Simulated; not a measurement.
# Bi2Cd2Hf2S4, a composed functional: a self-consistent calculation at fixed positions

Program: an electronic-structure code (development build), plane waves with its own PAW datasets. The cell is a known structure type with other elements put in, at an estimated volume. It was generated, and needn't be a real material.

## Input

Lengths are in Å, energies in eV and positions fractional. Keys for the starting density, mixing and convergence are left out.

```yaml
crystal:
  lattice:
    - [0.0, 3.889355, 0.0]
    - [6.290149, -1.944677, 0.0]
    - [0.173499, 0.0, -9.289402]
  atoms:
    - { symbol: Bi, position: [0.28313, 0.56626, 0.30409] }
    - { symbol: Bi, position: [0.71687, 0.43374, 0.69591] }
    - { symbol: Cd, position: [0.0, 0.0, 0.5] }
    - { symbol: Cd, position: [0.0, 0.0, 0.0] }
    - { symbol: Hf, position: [0.63792, 0.27584, 0.0724] }
    - { symbol: Hf, position: [0.36208, 0.72416, 0.9276] }
    - { symbol: S, position: [0.9196, 0.8392, 0.2559] }
    - { symbol: S, position: [0.0804, 0.1608, 0.7441] }
    - { symbol: S, position: [0.3567, 0.7134, 0.5534] }
    - { symbol: S, position: [0.6433, 0.2866, 0.4466] }
kpoints:
  mp_grid: { grid: [5, 3, 2], shift: [0.5, 0.5, 0.0] }
magnetization:
  spin_polarized: false
scf:
  occupations: { method: fermi_dirac, width: 0.0119 }
  lower_state_search: "off"
hamiltonian:
  pseudopotentials: { kind: paw }
  xc: { exchange: r2scan, correlation: pbe }
basis:
  ecutwfc: 500
```

## Result

- Free energy: -76435.3761 eV per cell, -7643.5376 eV per atom (its zero depends on the PAW datasets)
- Energy extrapolated to zero smearing: -76435.3740 eV per cell
- Valence electrons: 146
- k-points at the start of the run: 16
- Spin: not polarised

Electrons near each atom are the smooth valence density's integral over a sphere (radii in Å: Bi 1.40, Cd 1.40, Hf 1.40, S 1.32). The spheres may overlap, only waves up to 11 Å⁻¹ are summed, and the values aren't ionic charges.

| Atom | Electrons |
|---|---|
| Bi 1 | 12.80 |
| Bi 2 | 12.80 |
| Cd 3 | 18.77 |
| Cd 4 | 19.28 |
| Hf 5 | 23.71 |
| Hf 6 | 23.71 |
| S 7 | 5.44 |
| S 8 | 5.44 |
| S 9 | 5.44 |
| S 10 | 5.44 |

Long-wave Fourier components of the smooth valence density, as its integral over the cell times exp(-iG·r), in electrons:

| h k l | d, Å | Re | Im |
|---|---|---|---|
| 0 0 1 | 9.289 | 24.3 | 0.00 |
| 0 1 0 | 6.289 | 8.55 | 0.00 |
| 0 1 1 | 5.253 | -2.93 | 0.00 |
| 0 1 -1 | 5.163 | 8.05 | 0.00 |
| 0 0 2 | 4.645 | 41.0 | 0.00 |
| 0 1 2 | 3.770 | 3.74 | 0.00 |
| 1 0 0 | 3.716 | 3.19 | 0.00 |
| 1 -1 0 | 3.716 | 3.20 | 0.00 |
| 0 1 -2 | 3.703 | 66.4 | 0.00 |
| 1 -1 -1 | 3.457 | -16.1 | 0.00 |
| 1 0 1 | 3.457 | -16.1 | 0.00 |
| 1 0 -1 | 3.443 | -17.6 | 0.00 |
| 1 -1 1 | 3.443 | -17.6 | 0.00 |
| 0 2 0 | 3.144 | -2.25 | 0.00 |

This state isn't known to be the ground state.
